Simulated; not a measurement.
# Rh4Pr2, a composed functional: a self-consistent calculation at fixed positions

Program: an electronic-structure code (development build), plane waves with its own PAW datasets. The cell is a known structure type with other elements put in, at an estimated volume. It was generated, and needn't be a real material.

## Input

Lengths are in Å, energies in eV and positions fractional. Keys for the starting density, mixing and convergence are left out.

```yaml
crystal:
  lattice:
    - [0.0, 3.753877, 3.753877]
    - [3.753877, 0.0, 3.753877]
    - [3.753877, 3.753877, 0.0]
  atoms:
    - { symbol: Rh, position: [0.625, 0.625, 0.625] }
    - { symbol: Rh, position: [0.125, 0.625, 0.625] }
    - { symbol: Rh, position: [0.625, 0.625, 0.125] }
    - { symbol: Rh, position: [0.625, 0.125, 0.625] }
    - { symbol: Pr, position: [0.0, 0.0, 0.0] }
    - { symbol: Pr, position: [0.25, 0.25, 0.25] }
kpoints:
  mp_grid: { grid: [4, 4, 4], shift: [0.0, 0.0, 0.0] }
magnetization:
  spin_polarized: false
scf:
  occupations: { method: fermi_dirac }
  lower_state_search: standard
hamiltonian:
  pseudopotentials: { kind: paw }
  xc: { exchange: r2scan, correlation: pbe }
basis:
  ecutwfc: 500
```

## Result

- Free energy: -39556.3152 eV per cell, -6592.7192 eV per atom (its zero depends on the PAW datasets)
- Energy extrapolated to zero smearing: -39556.0633 eV per cell
- Valence electrons: 94
- k-points at the start of the run: 8
- Spin: not polarised

Electrons near each atom are the smooth valence density's integral over a sphere (radii in Å: Rh 1.40, Pr 1.40). The spheres may overlap, only waves up to 11 Å⁻¹ are summed, and the values aren't ionic charges.

| Atom | Electrons |
|---|---|
| Rh 1 | 16.48 |
| Rh 2 | 16.48 |
| Rh 3 | 16.48 |
| Rh 4 | 16.48 |
| Pr 5 | 10.57 |
| Pr 6 | 10.57 |

Long-wave Fourier components of the smooth valence density, as its integral over the cell times exp(-iG·r), in electrons:

| h k l | d, Å | Re | Im |
|---|---|---|---|
| 0 1 0 | 4.335 | -10.8 | 10.8 |
| 1 0 0 | 4.335 | -10.8 | 10.8 |
| 0 0 1 | 4.335 | -10.8 | 10.8 |
| 1 1 1 | 4.335 | -10.8 | -10.8 |
| 0 1 -1 | 2.654 | 8.99 | 0.00 |
| 1 0 -1 | 2.654 | 8.99 | 0.00 |
| 1 2 1 | 2.654 | 8.99 | 0.00 |
| 1 -1 0 | 2.654 | 8.99 | 0.00 |
| 2 1 1 | 2.654 | 8.99 | 0.00 |
| 1 1 2 | 2.654 | 8.99 | 0.00 |
| 0 2 1 | 2.264 | 14.6 | 14.6 |
| 1 1 -1 | 2.264 | 14.6 | -14.6 |
| 1 2 0 | 2.264 | 14.6 | 14.6 |
| 1 -1 1 | 2.264 | 14.6 | -14.6 |

This state isn't known to be the ground state.
